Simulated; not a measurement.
# Y2N4H8, a composed functional: a self-consistent calculation at fixed positions

Program: an electronic-structure code (development build), plane waves with its own PAW datasets. The cell is a slab in vacuum. It was generated, and needn't be a real material.

## Input

Lengths are in Å, energies in eV and positions fractional. Keys for the starting density, mixing and convergence are left out.

```yaml
crystal:
  lattice:
    - [5.001928, 0.0, 0.0]
    - [2.659512, 6.049183, 0.0]
    - [0.0, 0.0, 20.69905388]
  atoms:
    - { symbol: "Y", position: [0.935164, 0.130857, 0.47018294] }
    - { symbol: "Y", position: [0.222821, 0.54107, 0.41107581] }
    - { symbol: "N", position: [0.13807, 0.735259, 0.52513707] }
    - { symbol: "N", position: [0.42482, 0.152247, 0.46379666] }
    - { symbol: "N", position: [0.830013, 0.342399, 0.58218169] }
    - { symbol: "N", position: [0.738554, 0.521816, 0.41064679] }
    - { symbol: H, position: [0.339209, 0.652029, 0.53385529] }
    - { symbol: H, position: [0.459204, 0.101545, 0.51441583] }
    - { symbol: H, position: [0.023367, 0.647434, 0.53732312] }
    - { symbol: H, position: [0.519807, 0.991219, 0.44578423] }
    - { symbol: H, position: [0.947826, 0.438356, 0.56595741] }
    - { symbol: H, position: [0.521889, 0.988966, 0.58935321] }
    - { symbol: H, position: [0.620223, 0.440424, 0.56747962] }
    - { symbol: H, position: [0.658836, 0.687127, 0.43213196] }
kpoints:
  mp_grid: { grid: [4, 3, 1], shift: [0.5, 0.0, 0.0] }
magnetization:
  spin_polarized: false
scf:
  occupations: { method: gaussian, width: 0.109 }
  lower_state_search: "off"
hamiltonian:
  pseudopotentials: { kind: paw }
  xc: { exchange: r2scan, correlation: pbesol }
efield:
  axis: 3
  dipole_correction: true
basis:
  ecutwfc: 500
```

## Result

- Free energy: -9406.9941 eV per cell, -671.9281 eV per atom (its zero depends on the PAW datasets)
- Energy extrapolated to zero smearing: -9406.9877 eV per cell
- Valence electrons: 50
- k-points at the start of the run: 6
- Spin: not polarised

Electrons near each atom are the smooth valence density's integral over a sphere (radii in Å: Y 1.40, N 1.02, H 0.66). The spheres may overlap, only waves up to 11 Å⁻¹ are summed, and the values aren't ionic charges.

| Atom | Electrons |
|---|---|
| Y 1 | 8.63 |
| Y 2 | 8.65 |
| N 3 | 5.29 |
| N 4 | 5.22 |
| N 5 | 5.03 |
| N 6 | 4.89 |
| H 7 | 1.11 |
| H 8 | 0.83 |
| H 9 | 1.00 |
| H 10 | 0.93 |
| H 11 | 0.88 |
| H 12 | 0.49 |
| H 13 | 0.96 |
| H 14 | 0.85 |

Long-wave Fourier components of the smooth valence density, as its integral over the cell times exp(-iG·r), in electrons:

| h k l | d, Å | Re | Im |
|---|---|---|---|
| 0 0 1 | 20.699 | -45.3 | -6.91 |
| 0 0 2 | 10.350 | 33.0 | 11.4 |
| 0 0 3 | 6.900 | -17.4 | -12.3 |
| 0 1 0 | 6.049 | -7.80 | -5.44 |
| 0 1 1 | 5.806 | 6.67 | 8.64 |
| 0 1 -1 | 5.806 | 4.61 | 1.74 |
| 0 1 2 | 5.223 | -1.11 | -9.44 |
| 0 1 -2 | 5.223 | 0.98 | 0.56 |
| 0 0 4 | 5.175 | 3.28 | 10.1 |
| 1 1 0 | 4.664 | 6.37 | 0.69 |
| 1 0 0 | 4.579 | 6.70 | -0.48 |
| 1 1 1 | 4.550 | -3.52 | 0.10 |
| 1 1 -1 | 4.550 | -8.66 | -1.91 |
| 0 1 3 | 4.549 | -7.11 | 6.97 |

This state isn't known to be the ground state.
